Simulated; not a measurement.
# Mn2As2K2, r2SCAN: a self-consistent calculation at fixed positions

Program: an electronic-structure code (development build), plane waves with its own PAW datasets. The cell is a known structure type with other elements put in, at an estimated volume. It was generated, and needn't be a real material.

## Input

Lengths are in Å, energies in eV and positions fractional. Keys for the starting density, mixing and convergence are left out.

```yaml
crystal:
  lattice:
    - [4.894121, 0.0, 0.0]
    - [0.0, 4.894121, 0.0]
    - [0.0, 0.0, 7.093778]
  atoms:
    - { symbol: Mn, position: [0.0, 0.0, 0.0] }
    - { symbol: Mn, position: [0.5, 0.5, 0.0] }
    - { symbol: As, position: [0.0, 0.5, 0.758] }
    - { symbol: As, position: [0.5, 0.0, 0.242] }
    - { symbol: K, position: [0.0, 0.0, 0.5] }
    - { symbol: K, position: [0.5, 0.5, 0.5] }
kpoints:
  mp_grid: { grid: [4, 4, 3], shift: [0.0, 0.0, 0.0] }
magnetization:
  spin_polarized: false
scf:
  occupations: { method: tetrahedron }
  lower_state_search: "off"
hamiltonian:
  pseudopotentials: { kind: paw }
  xc: r2scan
basis:
  ecutwfc: 500
```

## Result

- Free energy: -20614.9591 eV per cell, -3435.8265 eV per atom (its zero depends on the PAW datasets)
- Valence electrons: 78
- k-points at the start of the run: 12
- Spin: not polarised

Electrons near each atom are the smooth valence density's integral over a sphere (radii in Å: Mn 1.40, As 1.40, K 1.40). The spheres may overlap, only waves up to 11 Å⁻¹ are summed, and the values aren't ionic charges.

| Atom | Electrons |
|---|---|
| Mn 1 | 13.72 |
| Mn 2 | 13.72 |
| As 3 | 13.91 |
| As 4 | 13.91 |
| K 5 | 7.92 |
| K 6 | 7.92 |

Long-wave Fourier components of the smooth valence density, as its integral over the cell times exp(-iG·r), in electrons:

| h k l | d, Å | Re | Im |
|---|---|---|---|
| 0 0 1 | 7.094 | 13.6 | 0.00 |
| 0 1 1 | 4.028 | 0.00 | -23.7 |
| 0 1 -1 | 4.028 | 0.00 | 23.7 |
| 1 0 1 | 4.028 | 0.00 | 23.7 |
| 1 0 -1 | 4.028 | 0.00 | -23.7 |
| 0 0 2 | 3.547 | 11.8 | 0.00 |
| 1 1 0 | 3.461 | 11.6 | 0.00 |
| 1 -1 0 | 3.461 | 11.6 | 0.00 |
| 1 1 1 | 3.110 | 9.67 | 0.00 |
| 1 1 -1 | 3.110 | 9.67 | 0.00 |
| 1 -1 1 | 3.110 | 9.67 | 0.00 |
| 1 -1 -1 | 3.110 | 9.67 | 0.00 |
| 0 1 2 | 2.872 | 0.00 | -1.80 |
| 0 1 -2 | 2.872 | 0.00 | 1.80 |

This state isn't known to be the ground state.
